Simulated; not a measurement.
# H2O2ICr2, r2SCAN: a self-consistent calculation at fixed positions

Program: an electronic-structure code (development build), plane waves with its own PAW datasets. The cell is a known structure type with other elements put in, at an estimated volume. It was generated, and needn't be a real material.

## Input

Lengths are in Å, energies in eV and positions fractional. Keys for the starting density, mixing and convergence are left out.

```yaml
crystal:
  lattice:
    - [3.1556962, 0.0, 0.0]
    - [-1.57784217, 2.73291219, 0.0]
    - [0.0, 0.0, 33.18396297]
  atoms:
    - { symbol: H, position: [0.66667, 0.33333, 0.38552] }
    - { symbol: O, position: [0.66667, 0.33333, 0.41882] }
    - { symbol: I, position: [0.0, 0.0, 0.45953] }
    - { symbol: O, position: [0.33333, 0.66667, 0.49966] }
    - { symbol: H, position: [0.33333, 0.66667, 0.53303] }
    - { symbol: Cr, position: [0.0, 0.0, 0.61502], spin: 3.0 }
    - { symbol: Cr, position: [0.66667, 0.33333, 0.61502], spin: -3.0 }
kpoints:
  mp_grid: { grid: [7, 7, 1], shift: [0.0, 0.0, 0.0] }
magnetization:
  spin_polarized: true
scf:
  occupations: { method: gaussian, width: 0.1013 }
hamiltonian:
  pseudopotentials: { kind: paw }
  xc: r2scan
basis:
  ecutwfc: 500
```

## Result

- Free energy: -15446.5040 eV per cell, -2206.6434 eV per atom (its zero depends on the PAW datasets)
- Energy extrapolated to zero smearing: -15446.4988 eV per cell
- Valence electrons: 59
- k-points at the start of the run: 25 (the crystal's symmetry wasn't imposed)
- Spin: collinear
- Total spin moment of the cell: about -0.9 μB

Electrons near each atom are the smooth valence density's integral over a sphere (radii in Å: H 0.66, O 0.95, I 1.40, Cr 1.40). The spheres may overlap, only waves up to 11 Å⁻¹ are summed, and the values aren't ionic charges. The spin moments are the program's own, from other spheres that don't overlap.

| Atom | Electrons | Spin moment, μB |
|---|---|---|
| H 1 | 0.77 | 0.00 |
| O 2 | 5.75 | -0.02 |
| I 3 | 15.15 | -0.06 |
| O 4 | 5.76 | -0.03 |
| H 5 | 0.75 | 0.00 |
| Cr 6 | 16.35 | 0.61 |
| Cr 7 | 16.34 | -0.84 |

Long-wave Fourier components of the smooth valence density, as its integral over the cell times exp(-iG·r), in electrons:

| h k l | d, Å | Re | Im |
|---|---|---|---|
| 0 0 1 | 33.184 | -50.2 | 10.8 |
| 0 0 2 | 16.592 | 28.0 | -13.6 |
| 0 0 3 | 11.061 | -2.85 | 5.03 |
| 0 0 4 | 8.296 | -14.4 | 11.5 |
| 0 0 5 | 6.637 | 17.7 | -27.9 |
| 0 0 6 | 5.531 | -8.51 | 35.9 |
| 0 0 7 | 4.741 | -5.92 | -31.5 |
| 0 0 8 | 4.148 | 16.7 | 16.8 |
| 0 0 9 | 3.687 | -18.0 | 1.19 |
| 0 0 10 | 3.318 | 9.60 | -14.6 |
| 0 0 11 | 3.017 | 3.68 | 18.2 |
| 0 0 12 | 2.765 | -15.0 | -12.1 |
| 1 0 0 | 2.733 | 8.93 | 7.66 |
| 0 1 0 | 2.733 | 8.93 | -7.66 |

This state isn't known to be the ground state.
